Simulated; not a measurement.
# Mn2Ir2Ca2Pt, PBE: a self-consistent calculation at fixed positions

Program: an electronic-structure code (development build), plane waves with its own PAW datasets. The cell is a crystal's, with a point defect. It was generated, and needn't be a real material.

## Input

Lengths are in Å, energies in eV and positions fractional. Keys for the starting density, mixing and convergence are left out.

```yaml
crystal:
  lattice:
    - [4.600905, 0.046474, 0.059024]
    - [0.046474, 4.207954, -6.9e-05]
    - [0.098816, -0.000116, 7.341077]
  atoms:
    - { symbol: Mn, position: [0.003188, 0.01072, 0.995428] }
    - { symbol: Mn, position: [0.499067, 0.508658, 0.998331] }
    - { symbol: Ir, position: [0.994377, 0.488425, 0.732816] }
    - { symbol: Ir, position: [0.483979, 0.001116, 0.265102] }
    - { symbol: Ca, position: [0.992424, 0.495855, 0.175343] }
    - { symbol: Ca, position: [0.509174, 0.993154, 0.834024] }
    - { symbol: Pt, position: [0.568051, 0.432714, 0.503331] }
kpoints:
  mp_grid: { grid: [4, 4, 3], shift: [0.5, 0.5, 0.0] }
magnetization:
  spin_polarized: false
scf:
  occupations: { method: fermi_dirac }
  lower_state_search: "off"
hamiltonian:
  pseudopotentials: { kind: paw }
  xc: pbe
basis:
  ecutwfc: 420
```

## Result

- Free energy: -47817.6324 eV per cell, -6831.0903 eV per atom (its zero depends on the PAW datasets)
- Energy extrapolated to zero smearing: -47817.3373 eV per cell
- Valence electrons: 102
- k-points at the start of the run: 24
- Spin: not polarised

Electrons near each atom are the smooth valence density's integral over a sphere (radii in Å: Mn 1.40, Ir 1.40, Ca 1.40, Pt 1.40). The spheres may overlap, only waves up to 11 Å⁻¹ are summed, and the values aren't ionic charges.

| Atom | Electrons |
|---|---|
| Mn 1 | 14.45 |
| Mn 2 | 14.47 |
| Ir 3 | 15.62 |
| Ir 4 | 15.66 |
| Ca 5 | 8.84 |
| Ca 6 | 8.93 |
| Pt 7 | 16.82 |

Long-wave Fourier components of the smooth valence density, as its integral over the cell times exp(-iG·r), in electrons:

| h k l | d, Å | Re | Im |
|---|---|---|---|
| 0 0 1 | 7.339 | 16.9 | 0.62 |
| 1 0 0 | 4.599 | -13.0 | 5.56 |
| 0 1 0 | 4.207 | -12.5 | -6.73 |
| 1 0 1 | 3.944 | 9.67 | 6.92 |
| 1 0 -1 | 3.852 | 13.1 | -17.5 |
| 0 0 2 | 3.670 | 5.80 | 0.52 |
| 0 1 -1 | 3.651 | 11.5 | 17.0 |
| 0 1 1 | 3.649 | 12.5 | -6.58 |
| 1 1 0 | 3.137 | 0.41 | -3.95 |
| 1 -1 0 | 3.072 | -3.23 | -7.47 |
| 1 0 2 | 2.906 | -9.72 | -7.76 |
| 1 1 1 | 2.903 | 6.15 | -0.50 |
| 1 1 -1 | 2.867 | 6.64 | -2.06 |
| 1 -1 1 | 2.852 | 8.16 | 9.80 |

This state isn't known to be the ground state.
